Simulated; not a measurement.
# Ca2Ge4O10, a composed functional: a self-consistent calculation at fixed positions

Program: an electronic-structure code (development build), plane waves with its own PAW datasets. The cell is a known structure type with other elements put in, at an estimated volume. It was generated, and needn't be a real material.

## Input

Lengths are in Å, energies in eV and positions fractional. Keys for the starting density, mixing and convergence are left out.

```yaml
crystal:
  lattice:
    - [-6.587006, 0.0, 0.0]
    - [-1.256233, -4.22412, 2.934545]
    - [-1.256233, 4.22412, 2.934545]
  atoms:
    - { symbol: Ca, position: [0.75, 0.82941, 0.67059] }
    - { symbol: Ca, position: [0.25, 0.17059, 0.32941] }
    - { symbol: Ge, position: [0.5, 0.5, 0.0] }
    - { symbol: Ge, position: [0.0, 0.5, 0.0] }
    - { symbol: Ge, position: [0.25, 0.81343, 0.68657] }
    - { symbol: Ge, position: [0.75, 0.18657, 0.31343] }
    - { symbol: O, position: [0.25, 0.441, 0.059] }
    - { symbol: O, position: [0.75, 0.559, 0.941] }
    - { symbol: O, position: [0.0858, 0.1299, 0.7655] }
    - { symbol: O, position: [0.4142, 0.7345, 0.3701] }
    - { symbol: O, position: [0.9142, 0.8701, 0.2345] }
    - { symbol: O, position: [0.5858, 0.2655, 0.6299] }
    - { symbol: O, position: [0.6042, 0.2031, 0.1031] }
    - { symbol: O, position: [0.8958, 0.3969, 0.2969] }
    - { symbol: O, position: [0.3958, 0.7969, 0.8969] }
    - { symbol: O, position: [0.1042, 0.6031, 0.7031] }
kpoints:
  mp_grid: { grid: [3, 4, 4], shift: [0.0, 0.0, 0.0] }
magnetization:
  spin_polarized: false
scf:
  occupations: { method: gaussian, width: 0.0411 }
  lower_state_search: "off"
hamiltonian:
  pseudopotentials: { kind: paw }
  xc: { exchange: r2scan, correlation: pbe }
basis:
  ecutwfc: 500
```

## Result

- Free energy: -26548.1030 eV per cell, -1659.2564 eV per atom (its zero depends on the PAW datasets)
- Energy extrapolated to zero smearing: -26548.1030 eV per cell
- Valence electrons: 136
- k-points at the start of the run: 17
- Spin: not polarised

Electrons near each atom are the smooth valence density's integral over a sphere (radii in Å: Ca 1.40, Ge 1.40, O 0.95). The spheres may overlap, only waves up to 11 Å⁻¹ are summed, and the values aren't ionic charges.

| Atom | Electrons |
|---|---|
| Ca 1 | 8.61 |
| Ca 2 | 8.61 |
| Ge 3 | 15.61 |
| Ge 4 | 15.61 |
| Ge 5 | 16.71 |
| Ge 6 | 16.71 |
| O 7 | 6.05 |
| O 8 | 6.05 |
| O 9 | 5.99 |
| O 10 | 5.99 |
| O 11 | 5.99 |
| O 12 | 5.99 |
| O 13 | 6.03 |
| O 14 | 6.03 |
| O 15 | 6.03 |
| O 16 | 6.03 |

Long-wave Fourier components of the smooth valence density, as its integral over the cell times exp(-iG·r), in electrons:

| h k l | d, Å | Re | Im |
|---|---|---|---|
| 0 0 1 | 4.820 | 16.3 | 0.00 |
| 0 1 0 | 4.820 | -16.3 | 0.00 |
| 1 0 1 | 4.556 | 13.6 | 0.00 |
| 1 1 0 | 4.556 | 13.6 | 0.00 |
| 0 1 -1 | 4.224 | -3.65 | 0.00 |
| 1 1 -1 | 3.465 | -11.3 | 0.00 |
| 1 -1 1 | 3.465 | 11.3 | 0.00 |
| 1 0 -1 | 3.289 | -16.5 | 0.00 |
| 1 -1 0 | 3.289 | -16.5 | 0.00 |
| 2 0 1 | 3.045 | 39.1 | 0.00 |
| 2 1 0 | 3.045 | -39.1 | 0.00 |
| 2 0 0 | 3.028 | -7.39 | 0.00 |
| 0 1 1 | 2.934 | -49.5 | 0.00 |
| 2 1 1 | 2.705 | 17.7 | 0.00 |

This state isn't known to be the ground state.
